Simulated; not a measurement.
# Mo4S8Ga, PBE: a self-consistent calculation at fixed positions

Program: an electronic-structure code (development build), plane waves with its own PAW datasets. The cell is strained, with displaced atoms. It was generated, and needn't be a real material.

## Input

Lengths are in Å, energies in eV and positions fractional. Keys for the starting density, mixing and convergence are left out.

```yaml
crystal:
  lattice:
    - [0.09077, 4.752956, 4.651346]
    - [4.896723, -0.22263, 4.964746]
    - [4.678601, 4.848234, -0.004509]
  atoms:
    - { symbol: Mo, position: [0.395357, 0.395878, 0.419576] }
    - { symbol: Mo, position: [0.811437, 0.388922, 0.392643] }
    - { symbol: Mo, position: [0.395173, 0.405155, 0.813813] }
    - { symbol: Mo, position: [0.401972, 0.810424, 0.392475] }
    - { symbol: S, position: [0.634999, 0.638293, 0.631278] }
    - { symbol: S, position: [0.096874, 0.627134, 0.636899] }
    - { symbol: S, position: [0.63949, 0.633436, 0.089377] }
    - { symbol: S, position: [0.64447, 0.097443, 0.621066] }
    - { symbol: S, position: [0.130293, 0.133354, 0.134471] }
    - { symbol: S, position: [0.600844, 0.145661, 0.128196] }
    - { symbol: S, position: [0.136572, 0.144878, 0.582659] }
    - { symbol: S, position: [0.132661, 0.604585, 0.128386] }
    - { symbol: Ga, position: [0.991215, 0.003081, 0.004304] }
kpoints:
  mp_grid: { grid: [4, 3, 3], shift: [0.0, 0.5, 0.5] }
magnetization:
  spin_polarized: false
scf:
  occupations: { method: fermi_dirac }
  lower_state_search: "off"
hamiltonian:
  pseudopotentials: { kind: paw }
  xc: pbe
basis:
  ecutwfc: 420
```

## Result

- Free energy: -30832.6144 eV per cell, -2371.7396 eV per atom (its zero depends on the PAW datasets)
- Energy extrapolated to zero smearing: -30832.5190 eV per cell
- Valence electrons: 117
- k-points at the start of the run: 19
- Spin: not polarised

Electrons near each atom are the smooth valence density's integral over a sphere (radii in Å: Mo 1.40, S 1.32, Ga 1.40). The spheres may overlap, only waves up to 11 Å⁻¹ are summed, and the values aren't ionic charges.

| Atom | Electrons |
|---|---|
| Mo 1 | 13.15 |
| Mo 2 | 13.06 |
| Mo 3 | 13.00 |
| Mo 4 | 12.90 |
| S 5 | 5.61 |
| S 6 | 5.72 |
| S 7 | 5.56 |
| S 8 | 5.61 |
| S 9 | 5.52 |
| S 10 | 5.56 |
| S 11 | 5.48 |
| S 12 | 5.46 |
| Ga 13 | 12.55 |

Long-wave Fourier components of the smooth valence density, as the integral over the cell of the density times exp(-iG·r), in electrons:

| h k l | d, Å | Re | Im |
|---|---|---|---|
| 0 1 0 | 5.855 | -12.7 | -10.9 |
| 1 1 1 | 5.514 | -12.8 | 9.32 |
| 0 0 1 | 5.508 | -12.4 | -9.79 |
| 1 0 0 | 5.369 | -11.3 | -8.78 |
| 1 0 1 | 4.903 | 20.4 | -0.34 |
| 1 1 0 | 4.795 | 19.2 | 0.44 |
| 0 1 1 | 4.734 | 18.0 | -1.00 |
| 0 1 -1 | 3.544 | 12.7 | 2.98 |
| 1 2 1 | 3.481 | 13.0 | 0.68 |
| 1 -1 0 | 3.446 | 12.4 | 2.15 |
| 1 1 2 | 3.367 | 13.6 | 3.06 |
| 2 1 1 | 3.323 | 13.0 | 0.10 |
| 1 0 -1 | 3.267 | 11.8 | 1.72 |
| 1 -1 1 | 3.034 | 15.0 | 11.2 |

This state isn't known to be the ground state.
